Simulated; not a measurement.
# O8Y2Nb2, r2SCAN: a self-consistent calculation at fixed positions

Program: an electronic-structure code (development build), plane waves with its own PAW datasets. The cell matches entry 1530910 of the Crystallography Open Database, at 0.966 times its volume per atom.

## Input

Lengths are in Å, energies in eV and positions fractional. Keys for the starting density, mixing and convergence are left out.

```yaml
crystal:
  lattice:
    - [3.47783225, 5.4092474, 0.0]
    - [3.47783225, -5.4092474, 0.0]
    - [3.64235838, 0.0, -3.76256278]
  atoms:
    - { symbol: O, position: [0.286, 0.2024, 0.6626] }
    - { symbol: O, position: [0.7976, 0.714, 0.8374] }
    - { symbol: O, position: [0.714, 0.7976, 0.3374] }
    - { symbol: O, position: [0.2024, 0.286, 0.1626] }
    - { symbol: "Y", position: [0.6212, 0.3788, 0.75] }
    - { symbol: "Y", position: [0.3788, 0.6212, 0.25] }
    - { symbol: Nb, position: [0.1445, 0.8555, 0.75] }
    - { symbol: Nb, position: [0.8555, 0.1445, 0.25] }
    - { symbol: O, position: [0.5738, 0.01, 0.7032] }
    - { symbol: O, position: [0.99, 0.4262, 0.7968] }
    - { symbol: O, position: [0.4262, 0.99, 0.2968] }
    - { symbol: O, position: [0.01, 0.5738, 0.2032] }
kpoints:
  mp_grid: { grid: [4, 4, 5], shift: [0.5, 0.5, 0.5] }
magnetization:
  spin_polarized: false
scf:
  occupations: { method: fermi_dirac }
  lower_state_search: "off"
hamiltonian:
  pseudopotentials: { kind: paw }
  xc: r2scan
basis:
  ecutwfc: 500
```

## Result

- Free energy: -21415.8412 eV per cell, -1784.6534 eV per atom (its zero depends on the PAW datasets)
- Energy extrapolated to zero smearing: -21415.8412 eV per cell
- Valence electrons: 96
- k-points at the start of the run: 26
- Spin: not polarised

Electrons near each atom are the smooth valence density's integral over a sphere (radii in Å: O 0.95, Y 1.40, Nb 1.40). The spheres may overlap, only waves up to 11 Å⁻¹ are summed, and the values aren't ionic charges.

| Atom | Electrons |
|---|---|
| O 1 | 5.87 |
| O 2 | 5.87 |
| O 3 | 5.87 |
| O 4 | 5.87 |
| Y 5 | 8.95 |
| Y 6 | 8.95 |
| Nb 7 | 12.61 |
| Nb 8 | 12.61 |
| O 9 | 5.85 |
| O 10 | 5.85 |
| O 11 | 5.85 |
| O 12 | 5.85 |

Long-wave Fourier components of the smooth valence density, as its integral over the cell times exp(-iG·r), in electrons:

| h k l | d, Å | Re | Im |
|---|---|---|---|
| 1 -1 0 | 5.409 | -5.34 | 0.00 |
| 0 1 1 | 4.702 | -8.06 | 0.00 |
| 1 0 1 | 4.702 | 8.06 | 0.00 |
| 0 1 0 | 4.537 | 2.39 | 0.00 |
| 1 0 0 | 4.537 | 2.39 | 0.00 |
| 1 -1 1 | 3.089 | 25.1 | 0.00 |
| 1 -1 -1 | 3.089 | -25.1 | 0.00 |
| 2 -1 1 | 2.967 | 4.20 | 0.00 |
| 1 -2 -1 | 2.967 | -4.20 | 0.00 |
| 2 -1 0 | 2.924 | -7.24 | 0.00 |
| 1 -2 0 | 2.924 | -7.24 | 0.00 |
| 0 2 1 | 2.923 | -22.2 | 0.00 |
| 2 0 1 | 2.923 | 22.2 | 0.00 |
| 2 -2 0 | 2.705 | 0.46 | 0.00 |

This state isn't known to be the ground state.
